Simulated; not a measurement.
# Br8Pa2, r2SCAN: a self-consistent calculation at fixed positions

Program: an electronic-structure code (development build), plane waves with its own PAW datasets. The cell matches entry 1527192 of the Crystallography Open Database, at 1.021 times its volume per atom.

## Input

Lengths are in Å, energies in eV and positions fractional. Keys for the starting density, mixing and convergence are left out.

```yaml
crystal:
  lattice:
    - [-4.443128, 4.443128, 4.00657]
    - [4.443128, -4.443128, 4.00657]
    - [4.443128, 4.443128, -4.00657]
  atoms:
    - { symbol: Br, position: [0.361, 0.804, 0.557] }
    - { symbol: Br, position: [0.804, 0.747, 0.443] }
    - { symbol: Br, position: [0.747, 0.804, 0.943] }
    - { symbol: Br, position: [0.804, 0.361, 0.057] }
    - { symbol: Br, position: [0.639, 0.196, 0.443] }
    - { symbol: Br, position: [0.196, 0.639, 0.943] }
    - { symbol: Br, position: [0.253, 0.196, 0.057] }
    - { symbol: Br, position: [0.196, 0.253, 0.557] }
    - { symbol: Pa, position: [0.125, 0.875, 0.25] }
    - { symbol: Pa, position: [0.875, 0.125, 0.75] }
kpoints:
  mp_grid: { grid: [3, 3, 3], shift: [0.5, 0.5, 0.5] }
magnetization:
  spin_polarized: false
scf:
  occupations: { method: fermi_dirac, width: 0.041 }
  lower_state_search: "off"
hamiltonian:
  pseudopotentials: { kind: paw }
  xc: r2scan
basis:
  ecutwfc: 500
```

## Result

- Free energy: -49673.9160 eV per cell, -4967.3916 eV per atom (its zero depends on the PAW datasets)
- Energy extrapolated to zero smearing: -49673.8540 eV per cell
- Valence electrons: 82
- k-points at the start of the run: 6
- Spin: not polarised

Electrons near each atom are the smooth valence density's integral over a sphere (radii in Å: Br 1.40, Pa 1.40). The spheres may overlap, only waves up to 11 Å⁻¹ are summed, and the values aren't ionic charges.

| Atom | Electrons |
|---|---|
| Br 1 | 6.16 |
| Br 2 | 6.16 |
| Br 3 | 6.16 |
| Br 4 | 6.16 |
| Br 5 | 6.16 |
| Br 6 | 6.16 |
| Br 7 | 6.16 |
| Br 8 | 6.16 |
| Pa 9 | 9.60 |
| Pa 10 | 9.60 |

Long-wave Fourier components of the smooth valence density, as its integral over the cell times exp(-iG·r), in electrons:

| h k l | d, Å | Re | Im |
|---|---|---|---|
| 0 1 -1 | 5.951 | -13.5 | 0.00 |
| 0 1 0 | 5.951 | 13.5 | 0.00 |
| 1 0 0 | 5.951 | 13.5 | 0.00 |
| 1 0 -1 | 5.951 | 13.5 | 0.00 |
| 1 -1 1 | 4.443 | -19.7 | 0.00 |
| 1 -1 -1 | 4.443 | 19.7 | 0.00 |
| 1 0 -2 | 3.560 | 0.18 | 0.00 |
| 2 -1 0 | 3.560 | 0.18 | 0.00 |
| 2 -1 -1 | 3.560 | -0.18 | 0.00 |
| 0 1 1 | 3.560 | -0.18 | 0.00 |
| 0 1 -2 | 3.560 | 0.18 | 0.00 |
| 1 0 1 | 3.560 | 0.18 | 0.00 |
| 1 -2 0 | 3.560 | 0.18 | 0.00 |
| 1 -2 1 | 3.560 | 0.18 | 0.00 |

This state isn't known to be the ground state.
